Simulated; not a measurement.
# BrCLa2, r2SCAN: a self-consistent calculation at fixed positions

Program: an electronic-structure code (development build), plane waves with its own PAW datasets. The cell is a known structure type with other elements put in, then strained and with its atoms displaced. It was generated, and needn't be a real material.

## Input

Lengths are in Å, energies in eV and positions fractional. Keys for the starting density, mixing and convergence are left out.

```yaml
crystal:
  lattice:
    - [2.080146, 3.530837, 0.214779]
    - [-1.911706, 3.433588, 0.18951]
    - [-0.009033, -1.886281, 7.133928]
  atoms:
    - { symbol: Br, position: [0.059981, 0.031231, 0.016024] }
    - { symbol: C, position: [0.452552, 0.547986, 0.510854] }
    - { symbol: La, position: [0.110989, 0.236134, 0.661466] }
    - { symbol: La, position: [0.714453, 0.801826, 0.248645] }
kpoints:
  mp_grid: { grid: [5, 5, 3], shift: [0.0, 0.5, 0.0] }
magnetization:
  spin_polarized: false
scf:
  occupations: { method: fermi_dirac }
  lower_state_search: "off"
hamiltonian:
  pseudopotentials: { kind: paw }
  xc: r2scan
basis:
  ecutwfc: 500
```

## Result

- Free energy: -15576.9049 eV per cell, -3894.2262 eV per atom (its zero depends on the PAW datasets)
- Energy extrapolated to zero smearing: -15576.8737 eV per cell
- Valence electrons: 33
- k-points at the start of the run: 38
- Spin: not polarised

Electrons near each atom are the smooth valence density's integral over a sphere (radii in Å: Br 1.40, C 1.06, La 1.40). The spheres may overlap, only waves up to 11 Å⁻¹ are summed, and the values aren't ionic charges.

| Atom | Electrons |
|---|---|
| Br 1 | 6.33 |
| C 2 | 3.55 |
| La 3 | 8.32 |
| La 4 | 8.28 |

Long-wave Fourier components of the smooth valence density, as its integral over the cell times exp(-iG·r), in electrons:

| h k l | d, Å | Re | Im |
|---|---|---|---|
| 0 0 1 | 7.231 | -2.64 | -1.73 |
| 0 0 2 | 3.615 | -0.90 | -6.07 |
| 1 0 0 | 3.521 | 3.40 | -0.55 |
| 1 1 0 | 3.415 | -1.84 | -5.51 |
| 0 1 0 | 3.372 | 2.66 | -0.09 |
| 1 1 -1 | 3.357 | -2.20 | -2.12 |
| 1 0 -1 | 3.291 | -3.17 | -2.39 |
| 0 1 -1 | 3.188 | -2.38 | 2.55 |
| 1 0 1 | 3.053 | 9.76 | 4.25 |
| 0 1 1 | 2.939 | 11.7 | -0.59 |
| 1 1 1 | 2.875 | 3.86 | 1.98 |
| 1 1 -2 | 2.774 | 11.4 | -1.54 |
| 1 0 -2 | 2.652 | 1.68 | -1.27 |
| 0 1 -2 | 2.607 | 1.74 | -0.91 |

This state isn't known to be the ground state.
